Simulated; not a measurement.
# Sb6I2Ga2, a composed functional: a self-consistent calculation at fixed positions

Program: an electronic-structure code (development build), plane waves with its own PAW datasets. The cell is a known structure type with other elements put in, at an estimated volume. It was generated, and needn't be a real material.

## Input

Lengths are in Å, energies in eV and positions fractional. Keys for the starting density, mixing and convergence are left out.

```yaml
crystal:
  lattice:
    - [3.627084, 6.282292, 0.0]
    - [-3.627084, 6.282292, 0.0]
    - [0.0, 0.0, 6.455531]
  atoms:
    - { symbol: Sb, position: [0.16078, 0.16078, 0.25] }
    - { symbol: Sb, position: [0.83922, 0.32156, 0.75] }
    - { symbol: Sb, position: [0.67844, 0.16078, 0.25] }
    - { symbol: Sb, position: [0.83922, 0.83922, 0.75] }
    - { symbol: Sb, position: [0.16078, 0.67844, 0.25] }
    - { symbol: Sb, position: [0.32156, 0.83922, 0.75] }
    - { symbol: I, position: [0.66667, 0.66666, 0.25] }
    - { symbol: I, position: [0.33333, 0.33334, 0.75] }
    - { symbol: Ga, position: [0.0, 0.0, 0.0] }
    - { symbol: Ga, position: [0.0, 0.0, 0.5] }
kpoints:
  mp_grid: { grid: [2, 2, 2], shift: [0, 0, 0] }
magnetization:
  spin_polarized: false
scf:
  occupations: { method: fermi_dirac, width: 0.1381 }
hamiltonian:
  pseudopotentials: { kind: paw }
  xc: { preset: r2scan0, exx: 0.054 }
basis:
  ecutwfc: 500
```

## Result

The hybrid ran on the mesh above. Its free energy and density were then corrected to a 3×3×3 mesh, by adding the change that an r2SCAN run showed between the two meshes.

- Free energy: -61625.1495 eV per cell, -6162.5150 eV per atom (its zero depends on the PAW datasets)
- Valence electrons: 150
- k-points at the start of the run: 4
- Spin: not polarised

Electrons near each atom are the smooth valence density's integral over a sphere (radii in Å: Sb 1.40, I 1.40, Ga 1.40). The spheres may overlap, only waves up to 11 Å⁻¹ are summed, and the values aren't ionic charges.

| Atom | Electrons |
|---|---|
| Sb 1 | 13.01 |
| Sb 2 | 13.01 |
| Sb 3 | 13.01 |
| Sb 4 | 13.01 |
| Sb 5 | 13.01 |
| Sb 6 | 13.01 |
| I 7 | 15.00 |
| I 8 | 15.00 |
| Ga 9 | 12.57 |
| Ga 10 | 12.57 |

Long-wave Fourier components of the smooth valence density, as its integral over the cell times exp(-iG·r), in electrons:

| h k l | d, Å | Re | Im |
|---|---|---|---|
| 1 0 0 | 6.282 | 24.9 | 0.00 |
| 0 1 0 | 6.282 | 24.9 | 0.00 |
| 1 1 0 | 6.282 | 24.9 | 0.00 |
| 0 1 1 | 4.502 | 4.70 | 0.00 |
| 0 1 -1 | 4.502 | -4.70 | 0.00 |
| 1 0 1 | 4.502 | 4.70 | 0.00 |
| 1 0 -1 | 4.502 | -4.70 | 0.00 |
| 1 1 1 | 4.502 | -4.70 | 0.00 |
| 1 1 -1 | 4.502 | 4.70 | 0.00 |
| 1 -1 0 | 3.627 | 23.5 | 0.00 |
| 2 1 0 | 3.627 | 23.5 | 0.00 |
| 1 2 0 | 3.627 | 23.5 | 0.00 |
| 0 0 2 | 3.228 | -58.6 | 0.00 |
| 2 0 0 | 3.141 | -19.1 | 0.00 |

This state isn't known to be the ground state.
